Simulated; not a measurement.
# ReO6Sr2Zn, PBE: a self-consistent calculation at fixed positions

Program: an electronic-structure code (development build), plane waves with its own PAW datasets. The cell is strained, with displaced atoms. It was generated, and needn't be a real material.

## Input

Lengths are in Å, energies in eV and positions fractional. Keys for the starting density, mixing and convergence are left out.

```yaml
crystal:
  lattice:
    - [0.026615, 5.471823, -0.040427]
    - [5.278781, 0.026615, 0.024845]
    - [2.634872, 2.778226, -3.835002]
  atoms:
    - { symbol: Re, position: [0.497873, 0.485445, 0.016548] }
    - { symbol: O, position: [0.260574, 0.266356, 0.479443] }
    - { symbol: O, position: [0.762462, 0.741311, 0.488696] }
    - { symbol: O, position: [0.237707, 0.301416, 0.985308] }
    - { symbol: O, position: [0.265806, 0.761005, 0.024549] }
    - { symbol: O, position: [0.783921, 0.737331, 0.996471] }
    - { symbol: O, position: [0.691267, 0.222838, 0.010821] }
    - { symbol: Sr, position: [0.750791, 0.252944, 0.504439] }
    - { symbol: Sr, position: [0.247447, 0.734385, 0.523408] }
    - { symbol: Zn, position: [0.02069, 0.999389, 0.9928] }
kpoints:
  mp_grid: { grid: [4, 4, 5], shift: [0.0, 0.0, 0.5] }
magnetization:
  spin_polarized: false
scf:
  occupations: { method: fermi_dirac }
  lower_state_search: "off"
hamiltonian:
  pseudopotentials: { kind: paw }
  xc: pbe
basis:
  ecutwfc: 420
```

## Result

- Free energy: -24684.5541 eV per cell, -2468.4554 eV per atom (its zero depends on the PAW datasets)
- Energy extrapolated to zero smearing: -24684.4718 eV per cell
- Valence electrons: 83
- k-points at the start of the run: 42
- Spin: not polarised

Electrons near each atom are the smooth valence density's integral over a sphere (radii in Å: Re 1.40, O 0.95, Sr 1.40, Zn 1.40). The spheres may overlap, only waves up to 11 Å⁻¹ are summed, and the values aren't ionic charges.

| Atom | Electrons |
|---|---|
| Re 1 | 15.44 |
| O 2 | 5.90 |
| O 3 | 5.77 |
| O 4 | 5.85 |
| O 5 | 5.83 |
| O 6 | 5.78 |
| O 7 | 5.91 |
| Sr 8 | 8.14 |
| Sr 9 | 8.17 |
| Zn 10 | 12.70 |

Long-wave Fourier components of the smooth valence density, as its integral over the cell times exp(-iG·r), in electrons:

| h k l | d, Å | Re | Im |
|---|---|---|---|
| 1 0 1 | 4.483 | -1.70 | -0.11 |
| 1 0 0 | 4.420 | -1.71 | -1.83 |
| 0 1 0 | 4.365 | -3.31 | -0.45 |
| 0 1 1 | 4.326 | -0.40 | 0.67 |
| 0 0 1 | 3.827 | 17.5 | -1.11 |
| 1 1 1 | 3.818 | 16.7 | 1.82 |
| 1 -1 0 | 3.780 | 16.9 | -2.43 |
| 2 0 1 | 2.736 | 16.5 | -3.82 |
| 1 -1 1 | 2.713 | 14.2 | -2.34 |
| 1 1 2 | 2.708 | 14.0 | -2.61 |
| 1 1 0 | 2.698 | 14.2 | 3.96 |
| 1 -1 -1 | 2.666 | 14.3 | -1.22 |
| 0 2 1 | 2.639 | 15.3 | 2.84 |
| 2 1 2 | 2.330 | -4.65 | -0.90 |

This state isn't known to be the ground state.
